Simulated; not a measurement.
# Mg2Hf4O8, a composed functional: a self-consistent calculation at fixed positions

Program: an electronic-structure code (development build), plane waves with its own PAW datasets. The cell is a known structure type with other elements put in, at an estimated volume. It was generated, and needn't be a real material.

## Input

Lengths are in Å, energies in eV and positions fractional. Keys for the starting density, mixing and convergence are left out.

```yaml
crystal:
  lattice:
    - [0.0, 4.376587, 4.376587]
    - [4.376587, 0.0, 4.376587]
    - [4.376587, 4.376587, 0.0]
  atoms:
    - { symbol: Mg, position: [0.0, 0.0, 0.0] }
    - { symbol: Mg, position: [0.25, 0.25, 0.25] }
    - { symbol: Hf, position: [0.625, 0.625, 0.625] }
    - { symbol: Hf, position: [0.125, 0.625, 0.625] }
    - { symbol: Hf, position: [0.625, 0.625, 0.125] }
    - { symbol: Hf, position: [0.625, 0.125, 0.625] }
    - { symbol: O, position: [0.389, 0.389, 0.389] }
    - { symbol: O, position: [0.417, 0.861, 0.861] }
    - { symbol: O, position: [0.389, 0.389, 0.833] }
    - { symbol: O, position: [0.861, 0.417, 0.861] }
    - { symbol: O, position: [0.833, 0.389, 0.389] }
    - { symbol: O, position: [0.861, 0.861, 0.861] }
    - { symbol: O, position: [0.389, 0.833, 0.389] }
    - { symbol: O, position: [0.861, 0.861, 0.417] }
kpoints:
  mp_grid: { grid: [4, 4, 4], shift: [0.0, 0.0, 0.0] }
magnetization:
  spin_polarized: false
scf:
  occupations: { method: methfessel_paxton, width: 0.0421 }
  lower_state_search: "off"
hamiltonian:
  pseudopotentials: { kind: paw }
  xc: { exchange: { rpbe: 0.19, b88: 0.81 }, correlation: pbe }
basis:
  ecutwfc: 420
```

## Result

- Free energy: -71427.4717 eV per cell, -5101.9623 eV per atom (its zero depends on the PAW datasets)
- Energy extrapolated to zero smearing: -71427.4706 eV per cell
- Valence electrons: 172
- k-points at the start of the run: 8
- Spin: not polarised

Electrons near each atom are the smooth valence density's integral over a sphere (radii in Å: Mg 1.40, Hf 1.40, O 0.95). The spheres may overlap, only waves up to 11 Å⁻¹ are summed, and the values aren't ionic charges.

| Atom | Electrons |
|---|---|
| Mg 1 | 9.18 |
| Mg 2 | 9.18 |
| Hf 3 | 24.82 |
| Hf 4 | 24.82 |
| Hf 5 | 24.82 |
| Hf 6 | 24.82 |
| O 7 | 5.86 |
| O 8 | 5.86 |
| O 9 | 5.86 |
| O 10 | 5.86 |
| O 11 | 5.86 |
| O 12 | 5.86 |
| O 13 | 5.86 |
| O 14 | 5.86 |

Long-wave Fourier components of the smooth valence density, as its integral over the cell times exp(-iG·r), in electrons:

| h k l | d, Å | Re | Im |
|---|---|---|---|
| 0 0 1 | 5.054 | -26.8 | 26.8 |
| 0 1 0 | 5.054 | -26.8 | 26.8 |
| 1 0 0 | 5.054 | -26.8 | 26.8 |
| 1 1 1 | 5.054 | -26.8 | -26.8 |
| 0 1 -1 | 3.095 | 15.3 | 0.00 |
| 1 0 -1 | 3.095 | 15.3 | 0.00 |
| 1 1 2 | 3.095 | 15.3 | 0.00 |
| 1 2 1 | 3.095 | 15.3 | 0.00 |
| 1 -1 0 | 3.095 | 15.3 | 0.00 |
| 2 1 1 | 3.095 | 15.3 | 0.00 |
| 0 1 2 | 2.639 | 28.2 | 28.2 |
| 0 2 1 | 2.639 | 28.2 | 28.2 |
| 1 0 2 | 2.639 | 28.2 | 28.2 |
| 1 1 -1 | 2.639 | 28.2 | -28.2 |

This state isn't known to be the ground state.
